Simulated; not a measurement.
# Cs2MoCl6, PBE +U: a self-consistent calculation at fixed positions

Program: an electronic-structure code (development build), plane waves with its own PAW datasets. The cell is strained, with displaced atoms. It was generated, and needn't be a real material.

## Input

Lengths are in Å, energies in eV and positions fractional. Keys for the starting density, mixing and convergence are left out.

```yaml
crystal:
  lattice:
    - [-0.000236, 4.980899, 4.979568]
    - [4.981025, -0.000342, 4.979674]
    - [4.980904, 4.980884, -0.000221]
  atoms:
    - { symbol: Cs, position: [0.228131, 0.212249, 0.293781] }
    - { symbol: Cs, position: [0.736049, 0.781931, 0.720532] }
    - { symbol: Mo, position: [0.02203, 0.981786, 0.000595] }
    - { symbol: Cl, position: [0.25461, 0.748387, 0.236892] }
    - { symbol: Cl, position: [0.240432, 0.716491, 0.833951] }
    - { symbol: Cl, position: [0.730832, 0.185986, 0.832937] }
    - { symbol: Cl, position: [0.787145, 0.247886, 0.229469] }
    - { symbol: Cl, position: [0.258251, 0.243044, 0.735211] }
    - { symbol: Cl, position: [0.715707, 0.727903, 0.253299] }
kpoints:
  mp_grid: { grid: [3, 3, 3], shift: [0.0, 0.0, 0.0] }
magnetization:
  spin_polarized: true
scf:
  occupations: { method: gaussian, width: 0.2501 }
hamiltonian:
  pseudopotentials: { kind: paw }
  xc: pbe
  hubbard:
    projectors: all-electron-ortho-atomic
    sites: [{ species: Mo, l: d, u_eff: 0.97 }]
    double_counting: amf
basis:
  ecutwfc: 420
```

## Result

- Free energy: -22786.3683 eV per cell, -2531.8187 eV per atom (its zero depends on the PAW datasets)
- Energy extrapolated to zero smearing: -22786.3259 eV per cell
- Valence electrons: 74
- k-points at the start of the run: 14
- Spin: collinear
- Total spin moment of the cell: about 2.0 μB

Electrons near each atom are the smooth valence density's integral over a sphere (radii in Å: Cs 1.40, Mo 1.40, Cl 1.28). The spheres may overlap, only waves up to 11 Å⁻¹ are summed, and the values aren't ionic charges. The spin moments are the program's own, from other spheres that don't overlap.

| Atom | Electrons | Spin moment, μB |
|---|---|---|
| Cs 1 | 6.71 | 0.00 |
| Cs 2 | 6.71 | 0.00 |
| Mo 3 | 12.62 | 1.12 |
| Cl 4 | 6.27 | 0.04 |
| Cl 5 | 6.35 | 0.05 |
| Cl 6 | 6.27 | 0.03 |
| Cl 7 | 6.23 | 0.03 |
| Cl 8 | 6.21 | 0.04 |
| Cl 9 | 6.18 | 0.00 |

Eigenvalues of the Hubbard occupation matrices (spin up; spin down):

- Mo 3 4d: 0.40 0.44 0.45 0.91 0.96; 0.21 0.22 0.27 0.37 0.42

Long-wave Fourier components of the smooth valence density, as the integral over the cell of the density times exp(-iG·r), in electrons:

| h k l | d, Å | Re | Im |
|---|---|---|---|
| 0 1 0 | 5.751 | 14.7 | 1.64 |
| 1 0 0 | 5.751 | 10.9 | -1.71 |
| 0 0 1 | 5.751 | 14.9 | -1.59 |
| 1 1 1 | 5.751 | 11.2 | -0.80 |
| 0 1 1 | 4.981 | 10.4 | 3.69 |
| 1 0 1 | 4.981 | 10.2 | -2.20 |
| 1 1 0 | 4.980 | 9.70 | -0.78 |
| 1 -1 0 | 3.522 | 7.98 | 1.46 |
| 1 1 2 | 3.522 | 9.55 | 6.44 |
| 0 1 -1 | 3.522 | 7.85 | 0.29 |
| 1 0 -1 | 3.522 | 7.97 | 0.84 |
| 1 2 1 | 3.522 | 7.88 | 1.54 |
| 2 1 1 | 3.522 | 8.09 | -5.19 |
| 1 -1 1 | 3.004 | 0.60 | -0.20 |

This state isn't known to be the ground state.
